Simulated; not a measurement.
# Cu4Ta4Se8, r2SCAN +U: a self-consistent calculation at fixed positions

Program: an electronic-structure code (development build), plane waves with its own PAW datasets. The cell is a known structure type with other elements put in, then strained and with its atoms displaced. It was generated, and needn't be a real material.

## Input

Lengths are in Å, energies in eV and positions fractional. Keys for the starting density, mixing and convergence are left out.

```yaml
crystal:
  lattice:
    - [6.196497, 0.062811, 0.026153]
    - [0.069946, 7.301587, -0.090514]
    - [-0.793644, -0.094127, 6.465935]
  atoms:
    - { symbol: Cu, position: [0.067356, 0.671907, 0.054656] }
    - { symbol: Cu, position: [0.897308, 0.172041, 0.440017] }
    - { symbol: Cu, position: [0.959736, 0.382465, 0.963147] }
    - { symbol: Cu, position: [0.08663, 0.83703, 0.560772] }
    - { symbol: Ta, position: [0.342549, 0.002718, 0.179453] }
    - { symbol: Ta, position: [0.638891, 0.565769, 0.287146] }
    - { symbol: Ta, position: [0.701211, 0.922403, 0.852929] }
    - { symbol: Ta, position: [0.368845, 0.45409, 0.672049] }
    - { symbol: Se, position: [0.112919, 0.346951, 0.318258] }
    - { symbol: Se, position: [0.903022, 0.894929, 0.185794] }
    - { symbol: Se, position: [0.873764, 0.655773, 0.681244] }
    - { symbol: Se, position: [0.094297, 0.129285, 0.7847] }
    - { symbol: Se, position: [0.530608, 0.284132, 0.004834] }
    - { symbol: Se, position: [0.39694, 0.734439, 0.488192] }
    - { symbol: Se, position: [0.44465, 0.726791, 0.008543] }
    - { symbol: Se, position: [0.591565, 0.221122, 0.496251] }
kpoints:
  mp_grid: { grid: [3, 3, 3], shift: [0.5, 0.5, 0.0] }
magnetization:
  spin_polarized: false
scf:
  occupations: { method: fermi_dirac }
  lower_state_search: "off"
hamiltonian:
  pseudopotentials: { kind: paw }
  xc: r2scan
  hubbard:
    projectors: all-electron-ortho-atomic
    sites: [{ species: Cu, l: d, u_eff: 3.47 }]
basis:
  ecutwfc: 500
```

## Result

- Free energy: -110123.0150 eV per cell, -6882.6884 eV per atom (its zero depends on the PAW datasets)
- Energy extrapolated to zero smearing: -110122.8411 eV per cell
- Valence electrons: 256
- k-points at the start of the run: 14
- Spin: not polarised

Electrons near each atom are the smooth valence density's integral over a sphere (radii in Å: Cu 1.40, Ta 1.40, Se 1.40). The spheres may overlap, only waves up to 11 Å⁻¹ are summed, and the values aren't ionic charges.

| Atom | Electrons |
|---|---|
| Cu 1 | 18.96 |
| Cu 2 | 19.48 |
| Cu 3 | 18.62 |
| Cu 4 | 19.11 |
| Ta 5 | 11.02 |
| Ta 6 | 11.18 |
| Ta 7 | 11.23 |
| Ta 8 | 11.14 |
| Se 9 | 15.36 |
| Se 10 | 15.58 |
| Se 11 | 15.47 |
| Se 12 | 15.17 |
| Se 13 | 15.18 |
| Se 14 | 15.65 |
| Se 15 | 15.68 |
| Se 16 | 15.60 |

Eigenvalues of the Hubbard occupation matrices (for one spin):

- Cu 1 3d: 0.96 0.98 0.99 0.99 0.99
- Cu 2 3d: 0.96 0.97 0.98 0.99 0.99
- Cu 3 3d: 0.97 0.98 0.99 0.99 0.99
- Cu 4 3d: 0.96 0.98 0.99 0.99 0.99

Long-wave Fourier components of the smooth valence density, as its integral over the cell times exp(-iG·r), in electrons:

| h k l | d, Å | Re | Im |
|---|---|---|---|
| 0 1 0 | 7.299 | -2.82 | 8.45 |
| 0 0 1 | 6.468 | 1.43 | -5.80 |
| 1 0 0 | 6.153 | 32.7 | -1.67 |
| 0 1 -1 | 4.904 | -9.98 | 9.21 |
| 0 1 1 | 4.780 | -15.9 | 6.02 |
| 1 0 -1 | 4.744 | 0.02 | -4.16 |
| 1 1 0 | 4.743 | 20.5 | 3.33 |
| 1 -1 0 | 4.667 | -5.57 | 3.21 |
| 1 0 1 | 4.218 | -0.59 | 3.31 |
| 1 1 -1 | 4.037 | -30.2 | 4.83 |
| 1 -1 -1 | 3.922 | -17.6 | -11.2 |
| 1 -1 1 | 3.660 | -3.55 | 5.87 |
| 0 2 0 | 3.649 | -51.5 | 3.02 |
| 1 1 1 | 3.643 | -37.6 | -3.15 |

This state isn't known to be the ground state.
